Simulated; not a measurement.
# Sr2Cu6P5, PBE: a self-consistent calculation at fixed positions

Program: an electronic-structure code (development build), plane waves with its own PAW datasets. The cell is disordered. It was generated, and needn't be a real material.

## Input

Lengths are in Å, energies in eV and positions fractional. Keys for the starting density, mixing and convergence are left out.

```yaml
crystal:
  lattice:
    - [5.898254, 0.352237, -0.127798]
    - [-0.417001, 6.505174, 0.370982]
    - [0.102883, -0.025732, 5.447072]
  atoms:
    - { symbol: Sr, position: [0.716472, 0.324439, 0.435592] }
    - { symbol: Sr, position: [0.004995, 0.41327, 0.930921] }
    - { symbol: Cu, position: [0.530692, 0.700602, 0.224331] }
    - { symbol: Cu, position: [0.379134, 0.096354, 0.935307] }
    - { symbol: Cu, position: [0.131912, 0.803015, 0.122338] }
    - { symbol: Cu, position: [0.40911, 0.797542, 0.659372] }
    - { symbol: Cu, position: [0.749901, 0.915535, 0.914273] }
    - { symbol: Cu, position: [0.058306, 0.054849, 0.644249] }
    - { symbol: P, position: [0.357345, 0.070332, 0.364706] }
    - { symbol: P, position: [0.271001, 0.433389, 0.464341] }
    - { symbol: P, position: [0.820248, 0.927527, 0.339343] }
    - { symbol: P, position: [0.994379, 0.654982, 0.503451] }
    - { symbol: P, position: [0.459677, 0.471526, 0.859092] }
kpoints:
  mp_grid: { grid: [3, 3, 4], shift: [0.5, 0.0, 0.5] }
magnetization:
  spin_polarized: false
scf:
  occupations: { method: fermi_dirac }
  lower_state_search: "off"
hamiltonian:
  pseudopotentials: { kind: paw }
  xc: pbe
basis:
  ecutwfc: 420
```

## Result

- Free energy: -50616.2700 eV per cell, -3893.5592 eV per atom (its zero depends on the PAW datasets)
- Energy extrapolated to zero smearing: -50616.1877 eV per cell
- Valence electrons: 159
- k-points at the start of the run: 18
- Spin: not polarised

Electrons near each atom are the smooth valence density's integral over a sphere (radii in Å: Sr 1.40, Cu 1.40, P 1.39). The spheres may overlap, only waves up to 11 Å⁻¹ are summed, and the values aren't ionic charges.

| Atom | Electrons |
|---|---|
| Sr 1 | 8.36 |
| Sr 2 | 8.25 |
| Cu 3 | 18.67 |
| Cu 4 | 18.68 |
| Cu 5 | 18.67 |
| Cu 6 | 18.68 |
| Cu 7 | 18.58 |
| Cu 8 | 18.79 |
| P 9 | 4.65 |
| P 10 | 4.71 |
| P 11 | 4.85 |
| P 12 | 4.94 |
| P 13 | 4.61 |

Long-wave Fourier components of the smooth valence density, as its integral over the cell times exp(-iG·r), in electrons:

| h k l | d, Å | Re | Im |
|---|---|---|---|
| 0 1 0 | 6.521 | 39.1 | 33.1 |
| 1 0 0 | 5.910 | -11.5 | -16.6 |
| 0 0 1 | 5.441 | 16.6 | 11.4 |
| 1 -1 0 | 4.391 | 3.17 | 6.89 |
| 1 1 0 | 4.367 | 7.32 | -21.2 |
| 0 1 1 | 4.286 | 28.8 | 30.9 |
| 0 1 -1 | 4.077 | -3.64 | -14.8 |
| 1 0 -1 | 4.008 | -10.1 | -5.13 |
| 1 0 1 | 3.997 | 1.30 | 5.62 |
| 1 -1 -1 | 3.479 | 5.20 | -11.3 |
| 1 1 1 | 3.460 | -18.8 | 10.7 |
| 1 -1 1 | 3.358 | -10.3 | -5.72 |
| 1 1 -1 | 3.354 | -28.9 | 30.0 |
| 0 2 0 | 3.260 | -7.54 | 7.29 |

This state isn't known to be the ground state.
